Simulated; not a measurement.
# F27I4P, a composed functional: a self-consistent calculation at fixed positions

Program: an electronic-structure code (development build), plane waves with its own PAW datasets. The cell is a crystal's, with a point defect. It was generated, and needn't be a real material.

## Input

Lengths are in Å, energies in eV and positions fractional. Keys for the starting density, mixing and convergence are left out.

```yaml
crystal:
  lattice:
    - [-8.491932, -4.723463, 3.056945]
    - [8.473169, -4.5078, 3.315081]
    - [0.100054, 4.576206, 3.129058]
  atoms:
    - { symbol: F, position: [0.045575, 0.120472, 0.333305] }
    - { symbol: F, position: [0.555392, 0.621954, 0.346655] }
    - { symbol: F, position: [0.197349, 0.128686, 0.1486] }
    - { symbol: F, position: [0.70383, 0.641523, 0.175926] }
    - { symbol: F, position: [0.623654, 0.047767, 0.840379] }
    - { symbol: F, position: [0.108462, 0.543521, 0.823446] }
    - { symbol: F, position: [0.635879, 0.196445, 0.662475] }
    - { symbol: F, position: [0.124117, 0.703237, 0.680389] }
    - { symbol: I, position: [0.003867, 0.996915, 0.987937] }
    - { symbol: I, position: [0.494142, 0.497779, 0.995919] }
    - { symbol: I, position: [0.499243, 0.989348, 0.492585] }
    - { symbol: I, position: [0.994687, 0.505824, 0.49416] }
    - { symbol: F, position: [0.548379, 0.37799, 0.174667] }
    - { symbol: F, position: [0.041059, 0.877963, 0.156098] }
    - { symbol: F, position: [0.986162, 0.168329, 0.921452] }
    - { symbol: F, position: [0.489006, 0.663961, 0.900179] }
    - { symbol: F, position: [0.374026, 0.032542, 0.66033] }
    - { symbol: F, position: [0.872642, 0.544503, 0.672768] }
    - { symbol: F, position: [0.159919, 0.49757, 0.423776] }
    - { symbol: F, position: [0.647867, 0.981375, 0.401923] }
    - { symbol: F, position: [0.142576, 0.144328, 0.299926] }
    - { symbol: F, position: [0.642099, 0.643913, 0.292023] }
    - { symbol: F, position: [0.652299, 0.142228, 0.795124] }
    - { symbol: F, position: [0.146024, 0.653607, 0.812959] }
    - { symbol: F, position: [0.905486, 0.026323, 0.250202] }
    - { symbol: F, position: [0.403885, 0.526301, 0.252748] }
    - { symbol: F, position: [0.192027, 0.078578, 0.937334] }
    - { symbol: F, position: [0.690963, 0.565584, 0.932649] }
    - { symbol: F, position: [0.030571, 0.415253, 0.765001] }
    - { symbol: F, position: [0.527458, 0.910408, 0.755808] }
    - { symbol: P, position: [0.567969, 0.193095, 0.411728] }
    - { symbol: F, position: [0.073018, 0.69648, 0.422743] }
kpoints:
  mp_grid: { grid: [2, 2, 4], shift: [0.0, 0.0, 0.0] }
magnetization:
  spin_polarized: false
scf:
  occupations: { method: gaussian, width: 0.0845 }
  lower_state_search: "off"
hamiltonian:
  pseudopotentials: { kind: paw }
  xc: { exchange: pbe, correlation: none }
basis:
  ecutwfc: 420
```

## Result

- Free energy: -51777.9364 eV per cell, -1618.0605 eV per atom (its zero depends on the PAW datasets)
- Energy extrapolated to zero smearing: -51777.9085 eV per cell
- Valence electrons: 262
- k-points at the start of the run: 12
- Spin: not polarised

Electrons near each atom are the smooth valence density's integral over a sphere (radii in Å: F 0.96, I 1.40, P 1.39). The spheres may overlap, only waves up to 11 Å⁻¹ are summed, and the values aren't ionic charges.

| Atom | Electrons |
|---|---|
| F 1 | 9.19 |
| F 2 | 9.23 |
| F 3 | 8.84 |
| F 4 | 8.86 |
| F 5 | 9.33 |
| F 6 | 9.37 |
| F 7 | 8.87 |
| F 8 | 8.97 |
| I 9 | 17.21 |
| I 10 | 16.68 |
| I 11 | 17.60 |
| I 12 | 17.02 |
| F 13 | 6.80 |
| F 14 | 6.86 |
| F 15 | 6.76 |
| F 16 | 6.77 |
| F 17 | 6.79 |
| F 18 | 6.78 |
| F 19 | 6.78 |
| F 20 | 6.90 |
| F 21 | 9.75 |
| F 22 | 10.70 |
| F 23 | 10.45 |
| F 24 | 10.09 |
| F 25 | 7.25 |
| F 26 | 7.10 |
| F 27 | 7.56 |
| F 28 | 7.02 |
| F 29 | 7.63 |
| F 30 | 7.40 |
| P 31 | 7.58 |
| F 32 | 7.07 |

Long-wave Fourier components of the smooth valence density, as its integral over the cell times exp(-iG·r), in electrons:

| h k l | d, Å | Re | Im |
|---|---|---|---|
| 0 1 0 | 8.951 | -0.04 | 5.36 |
| 1 0 0 | 8.867 | 2.95 | -0.23 |
| 1 -1 0 | 8.478 | 0.77 | 2.09 |
| 1 0 -1 | 5.272 | 0.44 | -0.90 |
| 1 1 0 | 5.235 | -0.97 | -4.10 |
| 0 0 1 | 5.172 | 4.10 | 0.65 |
| 0 1 -1 | 5.165 | 1.56 | -4.35 |
| 1 -2 0 | 4.996 | -3.00 | 6.62 |
| 2 -1 0 | 4.952 | -3.13 | -5.64 |
| 1 1 -1 | 4.595 | 79.5 | 4.64 |
| 1 -1 -1 | 4.493 | 72.8 | 71.8 |
| 0 2 0 | 4.475 | 79.7 | -70.0 |
| 2 0 0 | 4.433 | 76.3 | -71.2 |
| 1 -1 1 | 4.342 | 73.1 | -74.4 |

This state isn't known to be the ground state.
